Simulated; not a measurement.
# GeZrS6, r2SCAN: a self-consistent calculation at fixed positions

Program: an electronic-structure code (development build), plane waves with its own PAW datasets. The cell is a known structure type with other elements put in, at an estimated volume. It was generated, and needn't be a real material.

## Input

Lengths are in Å, energies in eV and positions fractional. Keys for the starting density, mixing and convergence are left out.

```yaml
crystal:
  lattice:
    - [5.299389, 0.0, 0.0]
    - [-0.739369, 5.247558, 0.0]
    - [-0.739369, -0.850843, 5.178118]
  atoms:
    - { symbol: Ge, position: [0.0, 0.0, 0.0] }
    - { symbol: Zr, position: [0.5, 0.5, 0.5] }
    - { symbol: S, position: [0.741, 0.741, 0.086] }
    - { symbol: S, position: [0.086, 0.741, 0.741] }
    - { symbol: S, position: [0.741, 0.086, 0.741] }
    - { symbol: S, position: [0.259, 0.259, 0.914] }
    - { symbol: S, position: [0.259, 0.914, 0.259] }
    - { symbol: S, position: [0.914, 0.259, 0.259] }
kpoints:
  mp_grid: { grid: [4, 4, 4], shift: [0.0, 0.0, 0.0] }
magnetization:
  spin_polarized: false
scf:
  occupations: { method: fermi_dirac }
  lower_state_search: "off"
hamiltonian:
  pseudopotentials: { kind: paw }
  xc: r2scan
basis:
  ecutwfc: 500
```

## Result

- Free energy: -13923.0454 eV per cell, -1740.3807 eV per atom (its zero depends on the PAW datasets)
- Energy extrapolated to zero smearing: -13922.9673 eV per cell
- Valence electrons: 62
- k-points at the start of the run: 13
- Spin: not polarised

Electrons near each atom are the smooth valence density's integral over a sphere (radii in Å: Ge 1.40, Zr 1.40, S 1.32). The spheres may overlap, only waves up to 11 Å⁻¹ are summed, and the values aren't ionic charges.

| Atom | Electrons |
|---|---|
| Ge 1 | 16.30 |
| Zr 2 | 9.49 |
| S 3 | 5.58 |
| S 4 | 5.58 |
| S 5 | 5.58 |
| S 6 | 5.58 |
| S 7 | 5.58 |
| S 8 | 5.58 |

Long-wave Fourier components of the smooth valence density, as its integral over the cell times exp(-iG·r), in electrons:

| h k l | d, Å | Re | Im |
|---|---|---|---|
| 0 1 0 | 5.178 | 9.93 | 0.00 |
| 0 0 1 | 5.178 | 9.93 | 0.00 |
| 1 0 0 | 5.178 | 9.93 | 0.00 |
| 1 -1 0 | 4.000 | 17.6 | 0.00 |
| 0 1 -1 | 4.000 | 17.6 | 0.00 |
| 1 0 -1 | 4.000 | 17.6 | 0.00 |
| 0 1 1 | 3.397 | 16.3 | 0.00 |
| 1 1 0 | 3.397 | 16.3 | 0.00 |
| 1 0 1 | 3.397 | 16.3 | 0.00 |
| 1 1 -1 | 3.166 | 9.10 | 0.00 |
| 1 -1 1 | 3.166 | 9.10 | 0.00 |
| 1 -1 -1 | 3.166 | 9.10 | 0.00 |
| 1 1 1 | 2.598 | -6.45 | 0.00 |
| 0 2 0 | 2.589 | 7.75 | 0.00 |

This state isn't known to be the ground state.
